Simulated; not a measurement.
# K2La2Ga2O8, r2SCAN: a self-consistent calculation at fixed positions

Program: an electronic-structure code (development build), plane waves with its own PAW datasets. The cell is a known structure type with other elements put in, at an estimated volume. It was generated, and needn't be a real material.

## Input

Lengths are in Å, energies in eV and positions fractional. Keys for the starting density, mixing and convergence are left out.

```yaml
crystal:
  lattice:
    - [3.940336, 0.0, 0.0]
    - [0.0, 3.940336, 0.0]
    - [0.0, 0.0, 13.815868]
  atoms:
    - { symbol: K, position: [0.25, 0.25, 0.595] }
    - { symbol: K, position: [0.75, 0.75, 0.405] }
    - { symbol: La, position: [0.25, 0.25, 0.89446] }
    - { symbol: La, position: [0.75, 0.75, 0.10554] }
    - { symbol: Ga, position: [0.75, 0.75, 0.74203] }
    - { symbol: Ga, position: [0.25, 0.25, 0.25797] }
    - { symbol: O, position: [0.75, 0.25, 0.7723] }
    - { symbol: O, position: [0.25, 0.75, 0.7723] }
    - { symbol: O, position: [0.25, 0.75, 0.2277] }
    - { symbol: O, position: [0.75, 0.25, 0.2277] }
    - { symbol: O, position: [0.25, 0.25, 0.3897] }
    - { symbol: O, position: [0.75, 0.75, 0.6103] }
    - { symbol: O, position: [0.25, 0.25, 0.0681] }
    - { symbol: O, position: [0.75, 0.75, 0.9319] }
kpoints:
  mp_grid: { grid: [5, 5, 2], shift: [0.5, 0.5, 0.5] }
magnetization:
  spin_polarized: false
scf:
  occupations: { method: fermi_dirac }
  lower_state_search: "off"
hamiltonian:
  pseudopotentials: { kind: paw }
  xc: r2scan
basis:
  ecutwfc: 500
```

## Result

- Free energy: -27754.4999 eV per cell, -1982.4643 eV per atom (its zero depends on the PAW datasets)
- Energy extrapolated to zero smearing: -27754.2704 eV per cell
- Valence electrons: 114
- k-points at the start of the run: 6
- Spin: not polarised

Electrons near each atom are the smooth valence density's integral over a sphere (radii in Å: K 1.40, La 1.40, Ga 1.40, O 0.95). The spheres may overlap, only waves up to 11 Å⁻¹ are summed, and the values aren't ionic charges.

| Atom | Electrons |
|---|---|
| K 1 | 7.84 |
| K 2 | 7.84 |
| La 3 | 8.10 |
| La 4 | 8.10 |
| Ga 5 | 12.76 |
| Ga 6 | 12.76 |
| O 7 | 5.68 |
| O 8 | 5.68 |
| O 9 | 5.68 |
| O 10 | 5.68 |
| O 11 | 5.59 |
| O 12 | 5.59 |
| O 13 | 5.59 |
| O 14 | 5.59 |

Long-wave Fourier components of the smooth valence density, as its integral over the cell times exp(-iG·r), in electrons:

| h k l | d, Å | Re | Im |
|---|---|---|---|
| 0 0 1 | 13.816 | 5.67 | 0.00 |
| 0 0 2 | 6.908 | -26.1 | 0.00 |
| 0 0 3 | 4.605 | 0.26 | 0.00 |
| 0 1 1 | 3.789 | -17.0 | 0.00 |
| 0 1 -1 | 3.789 | 17.0 | 0.00 |
| 1 0 1 | 3.789 | -17.0 | 0.00 |
| 1 0 -1 | 3.789 | 17.0 | 0.00 |
| 0 0 4 | 3.454 | 7.76 | 0.00 |
| 0 1 2 | 3.423 | 3.17 | 0.00 |
| 0 1 -2 | 3.423 | -3.17 | 0.00 |
| 1 0 2 | 3.423 | 3.17 | 0.00 |
| 1 0 -2 | 3.423 | -3.17 | 0.00 |
| 0 1 3 | 2.994 | 18.2 | 0.00 |
| 0 1 -3 | 2.994 | -18.2 | 0.00 |

This state isn't known to be the ground state.
